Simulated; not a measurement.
# PbPd2Y, r2SCANh: a self-consistent calculation at fixed positions

Program: an electronic-structure code (development build), plane waves with its own PAW datasets. The cell is strained, with displaced atoms. It was generated, and needn't be a real material.

## Input

Lengths are in Å, energies in eV and positions fractional. Keys for the starting density, mixing and convergence are left out.

```yaml
crystal:
  lattice:
    - [-0.01881, 3.289965, 3.350977]
    - [3.393376, -0.01824, 3.350407]
    - [3.404665, 3.300684, -0.029529]
  atoms:
    - { symbol: Pb, position: [0.992637, 0.980645, 0.023642] }
    - { symbol: Pd, position: [0.262948, 0.227615, 0.214754], spin: 1.0 }
    - { symbol: Pd, position: [0.74055, 0.720881, 0.786567], spin: 1.0 }
    - { symbol: "Y", position: [0.506077, 0.49386, 0.478855] }
kpoints:
  mp_grid: { grid: [3, 3, 3], shift: [0, 0, 0] }
magnetization:
  spin_polarized: true
scf:
  occupations: { method: methfessel_paxton, width: 0.0556 }
hamiltonian:
  pseudopotentials: { kind: paw }
  xc: r2scanh
basis:
  ecutwfc: 500
```

## Result

The hybrid ran on the mesh above. Its free energy and density were then corrected to a 5×5×5 mesh, by adding the change that an r2SCAN run showed between the two meshes.

- Free energy: -29752.9554 eV per cell, -7438.2388 eV per atom (its zero depends on the PAW datasets)
- Valence electrons: 61
- k-points at the start of the run: 14
- Spin: collinear, with every site's spin moment under 0.01 μB

Electrons near each atom are the smooth valence density's integral over a sphere (radii in Å: Pb 1.40, Pd 1.40, Y 1.40). The spheres may overlap, only waves up to 11 Å⁻¹ are summed, and the values aren't ionic charges.

| Atom | Electrons |
|---|---|
| Pb 1 | 12.23 |
| Pd 2 | 17.45 |
| Pd 3 | 17.44 |
| Y 4 | 8.96 |

Long-wave Fourier components of the smooth valence density, as the integral over the cell of the density times exp(-iG·r), in electrons:

| h k l | d, Å | Re | Im |
|---|---|---|---|
| 0 0 1 | 3.898 | 8.85 | -2.32 |
| 0 1 0 | 3.881 | 2.03 | 0.80 |
| 1 0 0 | 3.881 | 0.72 | 0.71 |
| 1 1 1 | 3.853 | -0.94 | -1.24 |
| 0 1 1 | 3.408 | -10.4 | -3.16 |
| 1 1 0 | 3.365 | -10.9 | -2.43 |
| 1 0 1 | 3.304 | -10.9 | 0.09 |
| 1 0 -1 | 2.405 | 27.5 | 0.33 |
| 1 2 1 | 2.384 | 27.1 | 7.12 |
| 1 -1 0 | 2.375 | 27.8 | -3.93 |
| 1 1 2 | 2.370 | 26.4 | 2.75 |
| 0 1 -1 | 2.368 | 26.9 | 4.12 |
| 2 1 1 | 2.348 | 27.4 | 3.21 |
| 0 1 2 | 2.052 | -4.79 | -2.65 |

This state isn't known to be the ground state.
